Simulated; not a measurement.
# Lu4In4Rh4, BLYP with spin-orbit coupling: a self-consistent calculation at fixed positions

Program: an electronic-structure code (development build), plane waves with its own PAW datasets. The cell is strained, with displaced atoms. It was generated, and needn't be a real material.

## Input

Lengths are in Å, energies in eV and positions fractional. Keys for the starting density, mixing and convergence are left out.

```yaml
crystal:
  lattice:
    - [6.796018, 1.6e-05, -3.0e-06]
    - [1.0e-05, 4.067042, 6.1e-05]
    - [-4.0e-06, 0.000125, 8.35042]
  atoms:
    - { symbol: Lu, position: [0.059861, 0.330063, 0.845547] }
    - { symbol: Lu, position: [0.475183, 0.814126, 0.291261] }
    - { symbol: Lu, position: [0.537208, 0.322306, 0.670538] }
    - { symbol: Lu, position: [0.920042, 0.695656, 0.125869] }
    - { symbol: In, position: [0.122753, 0.263653, 0.45322] }
    - { symbol: In, position: [0.305852, 0.752206, 0.937137] }
    - { symbol: In, position: [0.680129, 0.211613, 0.074018] }
    - { symbol: In, position: [0.866989, 0.723515, 0.614715] }
    - { symbol: Rh, position: [0.709801, 0.307157, 0.355764] }
    - { symbol: Rh, position: [0.73882, 0.871044, 0.861892] }
    - { symbol: Rh, position: [0.229953, 0.212343, 0.117145] }
    - { symbol: Rh, position: [0.220195, 0.796862, 0.629569] }
kpoints:
  mp_grid: { grid: [3, 5, 2], shift: [0.5, 0.0, 0.5] }
magnetization:
  noncollinear: true
  spin_orbit: true
scf:
  occupations: { method: fermi_dirac }
hamiltonian:
  pseudopotentials: { kind: paw_fr }
  xc: blyp
basis:
  ecutwfc: 420
```

## Result

- Free energy: -107231.8562 eV per cell, -8935.9880 eV per atom (its zero depends on the PAW datasets)
- Energy extrapolated to zero smearing: -107231.7545 eV per cell
- Valence electrons: 220
- k-points at the start of the run: 15
- Spin: spinor wavefunctions, with every site's spin moment under 0.01 μB

Electrons near each atom are the smooth valence density's integral over a sphere (radii in Å: Lu 1.40, In 1.40, Rh 1.40). The spheres may overlap, only waves up to 11 Å⁻¹ are summed, and the values aren't ionic charges.

| Atom | Electrons |
|---|---|
| Lu 1 | 23.31 |
| Lu 2 | 23.09 |
| Lu 3 | 22.96 |
| Lu 4 | 23.25 |
| In 5 | 11.70 |
| In 6 | 11.99 |
| In 7 | 12.23 |
| In 8 | 12.04 |
| Rh 9 | 16.55 |
| Rh 10 | 16.82 |
| Rh 11 | 16.55 |
| Rh 12 | 16.62 |

Long-wave Fourier components of the smooth valence density, as its integral over the cell times exp(-iG·r), in electrons:

| h k l | d, Å | Re | Im |
|---|---|---|---|
| 0 0 1 | 8.350 | 15.2 | 4.77 |
| 1 0 0 | 6.796 | 3.51 | 4.35 |
| 1 0 -1 | 5.271 | 13.4 | -9.64 |
| 1 0 1 | 5.271 | 29.2 | 13.0 |
| 0 0 2 | 4.175 | -19.0 | -13.8 |
| 0 1 0 | 4.067 | -5.86 | -1.06 |
| 0 1 1 | 3.656 | 14.2 | -3.53 |
| 0 1 -1 | 3.656 | -5.86 | 13.7 |
| 1 0 -2 | 3.558 | 27.3 | -4.94 |
| 1 0 2 | 3.558 | 16.9 | -11.2 |
| 1 1 0 | 3.490 | -16.6 | -1.05 |
| 1 -1 0 | 3.490 | -11.3 | -6.15 |
| 2 0 0 | 3.398 | 0.04 | -15.6 |
| 1 1 1 | 3.220 | -46.8 | 16.2 |

This state isn't known to be the ground state.
